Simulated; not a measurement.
# AuAgCs2Cl6, PBE: a self-consistent calculation at fixed positions

Program: an electronic-structure code (development build), plane waves with its own PAW datasets. The cell is strained, with displaced atoms. It was generated, and needn't be a real material.

## Input

Lengths are in Å, energies in eV and positions fractional. Keys for the starting density, mixing and convergence are left out.

```yaml
crystal:
  lattice:
    - [-0.035079, 7.169715, 0.039344]
    - [7.254014, -0.035079, -0.168286]
    - [3.734997, 3.537969, -5.45231]
  atoms:
    - { symbol: Au, position: [0.993921, 0.990785, 0.976097] }
    - { symbol: Ag, position: [0.48165, 0.509204, 0.052849] }
    - { symbol: Cs, position: [0.752265, 0.254509, 0.505424] }
    - { symbol: Cs, position: [0.207769, 0.743091, 0.511818] }
    - { symbol: Cl, position: [0.265739, 0.281534, 0.432811] }
    - { symbol: Cl, position: [0.702016, 0.738879, 0.581867] }
    - { symbol: Cl, position: [0.237295, 0.225737, 0.999742] }
    - { symbol: Cl, position: [0.231757, 0.769752, 0.037753] }
    - { symbol: Cl, position: [0.786382, 0.776244, 0.991581] }
    - { symbol: Cl, position: [0.777232, 0.224074, 0.988104] }
kpoints:
  mp_grid: { grid: [3, 3, 4], shift: [0.0, 0.0, 0.0] }
magnetization:
  spin_polarized: false
scf:
  occupations: { method: fermi_dirac }
  lower_state_search: "off"
hamiltonian:
  pseudopotentials: { kind: paw }
  xc: pbe
basis:
  ecutwfc: 420
```

## Result

- Free energy: -38567.4000 eV per cell, -3856.7400 eV per atom (its zero depends on the PAW datasets)
- Energy extrapolated to zero smearing: -38567.3927 eV per cell
- Valence electrons: 98
- k-points at the start of the run: 19
- Spin: not polarised

Electrons near each atom are the smooth valence density's integral over a sphere (radii in Å: Au 1.40, Ag 1.40, Cs 1.40, Cl 1.28). The spheres may overlap, only waves up to 11 Å⁻¹ are summed, and the values aren't ionic charges.

| Atom | Electrons |
|---|---|
| Au 1 | 18.10 |
| Ag 2 | 18.28 |
| Cs 3 | 6.69 |
| Cs 4 | 6.69 |
| Cl 5 | 6.47 |
| Cl 6 | 6.20 |
| Cl 7 | 6.16 |
| Cl 8 | 6.24 |
| Cl 9 | 6.53 |
| Cl 10 | 6.24 |

Long-wave Fourier components of the smooth valence density, as the integral over the cell of the density times exp(-iG·r), in electrons:

| h k l | d, Å | Re | Im |
|---|---|---|---|
| 0 1 1 | 6.146 | 1.94 | 9.95 |
| 1 0 0 | 5.997 | 2.68 | -1.52 |
| 1 0 1 | 5.938 | -3.62 | 6.22 |
| 0 1 0 | 5.887 | 1.13 | 2.02 |
| 0 0 1 | 5.383 | 31.4 | -2.40 |
| 1 -1 0 | 5.121 | 31.5 | 2.71 |
| 1 1 1 | 5.073 | 30.5 | -2.00 |
| 1 -1 -1 | 3.787 | 27.7 | 3.36 |
| 1 1 2 | 3.739 | 25.0 | -3.51 |
| 1 1 0 | 3.647 | 27.5 | 3.51 |
| 1 -1 1 | 3.638 | 27.4 | -0.19 |
| 0 2 1 | 3.624 | 26.0 | -4.26 |
| 2 0 1 | 3.585 | 26.4 | 6.63 |
| 0 1 2 | 3.277 | 11.6 | 11.9 |

This state isn't known to be the ground state.
